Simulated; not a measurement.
# Li10Sn5Cu5, PBE: a self-consistent calculation at fixed positions

Program: an electronic-structure code (development build), plane waves with its own PAW datasets. The cell is a slab in vacuum. It was generated, and needn't be a real material.

## Input

Lengths are in Å, energies in eV and positions fractional. Keys for the starting density, mixing and convergence are left out.

```yaml
crystal:
  lattice:
    - [4.501286, 0.0, 0.0]
    - [2.288819, 3.950862, 0.0]
    - [0.0, 0.0, 34.09560728]
  atoms:
    - { symbol: Li, position: [0.707771, 0.688718, 0.30131912] }
    - { symbol: Li, position: [0.024897, 0.02858, 0.40734934] }
    - { symbol: Li, position: [0.29246, 0.352408, 0.51365841] }
    - { symbol: Li, position: [0.628858, 0.690662, 0.62037646] }
    - { symbol: Li, position: [0.92586, 0.030972, 0.72217972] }
    - { symbol: Sn, position: [0.036871, 0.03359, 0.24929898] }
    - { symbol: Sn, position: [0.331751, 0.391804, 0.35127265] }
    - { symbol: Sn, position: [0.678391, 0.680155, 0.45710534] }
    - { symbol: Sn, position: [0.959194, 0.055372, 0.56666383] }
    - { symbol: Sn, position: [0.285499, 0.338943, 0.67478158] }
    - { symbol: Cu, position: [0.992491, 0.0468, 0.32763051] }
    - { symbol: Cu, position: [0.339385, 0.346285, 0.43483114] }
    - { symbol: Cu, position: [0.630357, 0.691526, 0.5389667] }
    - { symbol: Cu, position: [0.932417, 0.028858, 0.64374285] }
    - { symbol: Cu, position: [0.269012, 0.363139, 0.75070102] }
    - { symbol: Li, position: [0.391228, 0.358126, 0.27703484] }
    - { symbol: Li, position: [0.660387, 0.709104, 0.38020449] }
    - { symbol: Li, position: [0.979917, 0.01903, 0.4868993] }
    - { symbol: Li, position: [0.291495, 0.376846, 0.58914486] }
    - { symbol: Li, position: [0.597962, 0.709151, 0.69510613] }
kpoints:
  mp_grid: { grid: [5, 5, 1], shift: [0.5, 0.0, 0.0] }
magnetization:
  spin_polarized: false
scf:
  occupations: { method: fermi_dirac }
  lower_state_search: "off"
hamiltonian:
  pseudopotentials: { kind: paw }
  xc: pbe
efield:
  axis: 3
  dipole_correction: true
basis:
  ecutwfc: 420
```

## Result

- Free energy: -65296.7699 eV per cell, -3264.8385 eV per atom (its zero depends on the PAW datasets)
- Energy extrapolated to zero smearing: -65296.6655 eV per cell
- Valence electrons: 195
- k-points at the start of the run: 13
- Spin: not polarised

Electrons near each atom are the smooth valence density's integral over a sphere (radii in Å: Li 1.40, Sn 1.40, Cu 1.40). The spheres may overlap, only waves up to 11 Å⁻¹ are summed, and the values aren't ionic charges.

| Atom | Electrons |
|---|---|
| Li 1 | 2.73 |
| Li 2 | 2.72 |
| Li 3 | 2.72 |
| Li 4 | 2.71 |
| Li 5 | 2.63 |
| Sn 6 | 12.14 |
| Sn 7 | 12.32 |
| Sn 8 | 12.34 |
| Sn 9 | 12.36 |
| Sn 10 | 12.36 |
| Cu 11 | 18.48 |
| Cu 12 | 18.42 |
| Cu 13 | 18.41 |
| Cu 14 | 18.43 |
| Cu 15 | 18.16 |
| Li 16 | 2.87 |
| Li 17 | 2.88 |
| Li 18 | 2.83 |
| Li 19 | 2.84 |
| Li 20 | 2.83 |

Long-wave Fourier components of the smooth valence density, as its integral over the cell times exp(-iG·r), in electrons:

| h k l | d, Å | Re | Im |
|---|---|---|---|
| 0 0 1 | 34.096 | -115 | 3.30 |
| 0 0 2 | 17.048 | -10.6 | 0.94 |
| 0 0 3 | 11.365 | 33.9 | -3.68 |
| 0 0 4 | 8.524 | 8.70 | -2.20 |
| 0 0 5 | 6.819 | -14.8 | 4.69 |
| 0 0 6 | 5.683 | -3.92 | 4.50 |
| 0 0 7 | 4.871 | 2.64 | -8.85 |
| 0 0 8 | 4.262 | -14.6 | -5.84 |
| 0 1 0 | 3.951 | 7.11 | -27.0 |
| 1 1 0 | 3.927 | 9.90 | 14.8 |
| 0 1 1 | 3.925 | 4.51 | -8.31 |
| 0 1 -1 | 3.925 | -5.61 | 14.5 |
| 1 1 1 | 3.902 | -14.9 | -18.6 |
| 1 1 -1 | 3.902 | 9.62 | 18.0 |

This state isn't known to be the ground state.
